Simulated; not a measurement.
# Ge2Fe4O8Co, a composed functional: a self-consistent calculation at fixed positions

Program: an electronic-structure code (development build), plane waves with its own PAW datasets. The cell is a crystal's, with a point defect. It was generated, and needn't be a real material.

## Input

Lengths are in Å, energies in eV and positions fractional. Keys for the starting density, mixing and convergence are left out.

```yaml
crystal:
  lattice:
    - [-0.128767, 4.260853, 4.179012]
    - [4.135099, -0.053243, 4.103489]
    - [4.139777, 4.190008, -0.057921]
  atoms:
    - { symbol: Ge, position: [0.122029, 0.128341, 0.124088] }
    - { symbol: Ge, position: [0.87949, 0.873539, 0.869901] }
    - { symbol: Fe, position: [0.49854, 0.498431, 0.498694] }
    - { symbol: Fe, position: [0.004941, 0.501996, 0.496561] }
    - { symbol: Fe, position: [0.504942, 0.491062, 0.000691] }
    - { symbol: Fe, position: [0.494936, 0.001675, 0.499988] }
    - { symbol: O, position: [0.246853, 0.245637, 0.249444] }
    - { symbol: O, position: [0.245673, 0.746506, 0.754543] }
    - { symbol: O, position: [0.25326, 0.246266, 0.75691] }
    - { symbol: O, position: [0.752368, 0.237254, 0.758547] }
    - { symbol: O, position: [0.762153, 0.248283, 0.241827] }
    - { symbol: O, position: [0.75365, 0.755547, 0.754249] }
    - { symbol: O, position: [0.240687, 0.758989, 0.248398] }
    - { symbol: O, position: [0.750326, 0.75545, 0.2408] }
    - { symbol: Co, position: [0.942263, 0.50202, 0.178015] }
kpoints:
  mp_grid: { grid: [4, 4, 4], shift: [0.5, 0.0, 0.5] }
magnetization:
  spin_polarized: false
scf:
  occupations: { method: fermi_dirac }
  lower_state_search: "off"
hamiltonian:
  pseudopotentials: { kind: paw }
  xc: { exchange: b88, correlation: none }
total_charge: -1
basis:
  ecutwfc: 420
```

## Result

- Free energy: -35898.6684 eV per cell, -2393.2446 eV per atom (its zero depends on the PAW datasets)
- Energy extrapolated to zero smearing: -35898.4273 eV per cell
- Valence electrons: 158
- k-points at the start of the run: 32
- Spin: not polarised

Electrons near each atom are the smooth valence density's integral over a sphere (radii in Å: Ge 1.40, Fe 1.40, O 0.95, Co 1.39). The spheres may overlap, only waves up to 11 Å⁻¹ are summed, and the values aren't ionic charges.

| Atom | Electrons |
|---|---|
| Ge 1 | 15.28 |
| Ge 2 | 15.33 |
| Fe 3 | 15.82 |
| Fe 4 | 16.06 |
| Fe 5 | 15.75 |
| Fe 6 | 15.73 |
| O 7 | 5.88 |
| O 8 | 5.74 |
| O 9 | 5.76 |
| O 10 | 5.76 |
| O 11 | 5.80 |
| O 12 | 5.80 |
| O 13 | 5.75 |
| O 14 | 6.22 |
| Co 15 | 20.17 |

Long-wave Fourier components of the smooth valence density, as its integral over the cell times exp(-iG·r), in electrons:

| h k l | d, Å | Re | Im |
|---|---|---|---|
| 1 0 0 | 4.964 | 4.39 | 4.66 |
| 0 0 1 | 4.856 | -3.31 | -13.5 |
| 0 1 0 | 4.846 | -25.1 | -0.75 |
| 1 1 1 | 4.766 | -0.95 | 10.1 |
| 1 0 1 | 4.251 | 10.9 | -8.74 |
| 0 1 1 | 4.199 | -6.80 | 12.7 |
| 1 1 0 | 4.169 | -13.4 | -3.55 |
| 1 -1 0 | 3.032 | 7.10 | -5.74 |
| 1 0 -1 | 3.006 | 20.4 | 14.5 |
| 2 1 1 | 2.981 | -30.7 | 3.81 |
| 0 1 -1 | 2.971 | 13.3 | -12.8 |
| 1 1 2 | 2.944 | -15.1 | 11.4 |
| 1 2 1 | 2.912 | -9.80 | -8.85 |
| 2 0 1 | 2.587 | -23.3 | -5.95 |

This state isn't known to be the ground state.
